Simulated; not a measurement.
# Ga2Na2Sb4K4, revPBE: a self-consistent calculation at fixed positions

Program: an electronic-structure code (development build), plane waves with its own PAW datasets. The cell is a known structure type with other elements put in, then strained and with its atoms displaced. It was generated, and needn't be a real material.

## Input

Lengths are in Å, energies in eV and positions fractional. Keys for the starting density, mixing and convergence are left out.

```yaml
crystal:
  lattice:
    - [-0.197523, 0.032575, 6.97551]
    - [6.901693, 0.019069, -0.202316]
    - [3.570579, 7.782885, -3.552221]
  atoms:
    - { symbol: Ga, position: [0.751021, 0.503171, 0.038688] }
    - { symbol: Ga, position: [0.243883, 0.49376, 0.950064] }
    - { symbol: Na, position: [0.289614, 0.004176, 0.989307] }
    - { symbol: Na, position: [0.755714, 0.048475, 0.995857] }
    - { symbol: Sb, position: [0.615925, 0.569617, 0.201818] }
    - { symbol: Sb, position: [0.374334, 0.405663, 0.809656] }
    - { symbol: Sb, position: [0.886066, 0.792832, 0.811349] }
    - { symbol: Sb, position: [0.042942, 0.227002, 0.189747] }
    - { symbol: K, position: [0.818558, 0.428738, 0.637656] }
    - { symbol: K, position: [0.108868, 0.61962, 0.342096] }
    - { symbol: K, position: [0.632968, 0.096108, 0.353205] }
    - { symbol: K, position: [0.326798, 0.926899, 0.636039] }
kpoints:
  mp_grid: { grid: [3, 3, 3], shift: [0.5, 0.5, 0.5] }
magnetization:
  spin_polarized: false
scf:
  occupations: { method: fermi_dirac }
  lower_state_search: "off"
hamiltonian:
  pseudopotentials: { kind: paw }
  xc: revpbe
basis:
  ecutwfc: 420
```

## Result

- Free energy: -42677.5073 eV per cell, -3556.4589 eV per atom (its zero depends on the PAW datasets)
- Energy extrapolated to zero smearing: -42677.5012 eV per cell
- Valence electrons: 140
- k-points at the start of the run: 14
- Spin: not polarised

Electrons near each atom are the smooth valence density's integral over a sphere (radii in Å: Ga 1.40, Na 1.40, Sb 1.40, K 1.40). The spheres may overlap, only waves up to 11 Å⁻¹ are summed, and the values aren't ionic charges.

| Atom | Electrons |
|---|---|
| Ga 1 | 12.41 |
| Ga 2 | 12.29 |
| Na 3 | 8.33 |
| Na 4 | 8.36 |
| Sb 5 | 13.39 |
| Sb 6 | 13.54 |
| Sb 7 | 13.17 |
| Sb 8 | 13.28 |
| K 9 | 7.84 |
| K 10 | 7.86 |
| K 11 | 7.88 |
| K 12 | 7.85 |

Long-wave Fourier components of the smooth valence density, as the integral over the cell of the density times exp(-iG·r), in electrons:

| h k l | d, Å | Re | Im |
|---|---|---|---|
| 0 0 1 | 7.789 | 40.0 | 0.25 |
| 1 0 0 | 6.383 | 2.95 | 5.88 |
| 1 0 -1 | 6.337 | -11.9 | 3.75 |
| 0 1 1 | 6.317 | -23.6 | -1.96 |
| 0 1 0 | 6.290 | -24.4 | -4.07 |
| 1 -1 -1 | 5.048 | 12.4 | -1.51 |
| 1 1 0 | 4.765 | -2.22 | -0.60 |
| 1 -1 0 | 4.241 | 10.0 | -3.72 |
| 1 -1 -2 | 4.231 | -14.0 | -4.50 |
| 1 0 1 | 4.183 | 12.1 | -1.85 |
| 0 1 2 | 4.159 | 1.27 | -0.99 |
| 1 0 -2 | 4.144 | -16.7 | -0.71 |
| 0 1 -1 | 4.136 | -1.83 | -5.68 |
| 1 1 1 | 4.084 | -24.9 | -3.04 |

This state isn't known to be the ground state.
